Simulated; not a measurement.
# Cu2Sc2O4, PBE +U: a self-consistent calculation at fixed positions

Program: an electronic-structure code (development build), plane waves with its own PAW datasets. The cell matches entry 4000165 of the Crystallography Open Database, at 1.030 times its volume per atom.

## Input

Lengths are in Å, energies in eV and positions fractional. Keys for the starting density, mixing and convergence are left out.

```yaml
crystal:
  lattice:
    - [3.26333943, 0.0, 0.0]
    - [-1.63166971, 2.82613374, 0.0]
    - [0.0, 0.0, 11.53049963]
  atoms:
    - { symbol: Cu, position: [0.3333, 0.6667, 0.25] }
    - { symbol: Cu, position: [0.6666, 0.3333, 0.75] }
    - { symbol: Sc, position: [0.0, 0.0, 0.0] }
    - { symbol: Sc, position: [0.0, 0.0, 0.5] }
    - { symbol: O, position: [0.3333, 0.6667, 0.08976] }
    - { symbol: O, position: [0.6666, 0.3333, 0.58976] }
    - { symbol: O, position: [0.3333, 0.6667, 0.41024] }
    - { symbol: O, position: [0.6667, 0.3334, 0.91024] }
kpoints:
  mp_grid: { grid: [6, 6, 2], shift: [0.0, 0.0, 0.5] }
magnetization:
  spin_polarized: false
scf:
  occupations: { method: fermi_dirac }
hamiltonian:
  pseudopotentials: { kind: paw }
  xc: pbe
  hubbard:
    projectors: all-electron-ortho-atomic
    sites: [{ species: Cu, l: d, u_eff: 1.37 }]
basis:
  ecutwfc: 420
```

## Result

- Free energy: -19800.3519 eV per cell, -2475.0440 eV per atom (its zero depends on the PAW datasets)
- Energy extrapolated to zero smearing: -19800.3519 eV per cell
- Valence electrons: 84
- k-points at the start of the run: 36
- Spin: not polarised

Electrons near each atom are the smooth valence density's integral over a sphere (radii in Å: Cu 1.40, Sc 1.40, O 0.95). The spheres may overlap, only waves up to 11 Å⁻¹ are summed, and the values aren't ionic charges.

| Atom | Electrons |
|---|---|
| Cu 1 | 18.93 |
| Cu 2 | 18.93 |
| Sc 3 | 9.85 |
| Sc 4 | 9.85 |
| O 5 | 5.74 |
| O 6 | 5.74 |
| O 7 | 5.74 |
| O 8 | 5.74 |

Eigenvalues of the Hubbard occupation matrices (for one spin):

- Cu 1 3d: 0.86 0.99 0.99 1.00 1.00
- Cu 2 3d: 0.86 0.99 0.99 1.00 1.00

Long-wave Fourier components of the smooth valence density, as its integral over the cell times exp(-iG·r), in electrons:

| h k l | d, Å | Re | Im |
|---|---|---|---|
| 0 0 2 | 5.765 | -7.19 | 0.00 |
| 0 0 4 | 2.883 | 29.8 | 0.00 |
| 1 0 0 | 2.826 | -10.9 | -0.01 |
| 1 -1 0 | 2.826 | -10.9 | -0.01 |
| 0 1 0 | 2.826 | -10.9 | 0.00 |
| 1 0 1 | 2.745 | -31.9 | -0.01 |
| 1 0 -1 | 2.745 | 31.9 | 0.01 |
| 1 -1 1 | 2.745 | 31.9 | 0.01 |
| 1 -1 -1 | 2.745 | -31.9 | -0.01 |
| 0 1 1 | 2.745 | 31.9 | 0.00 |
| 0 1 -1 | 2.745 | -32.0 | 0.00 |
| 1 0 2 | 2.538 | 20.7 | 0.01 |
| 1 0 -2 | 2.538 | 20.7 | 0.00 |
| 1 -1 2 | 2.538 | 20.7 | 0.00 |

This state isn't known to be the ground state.
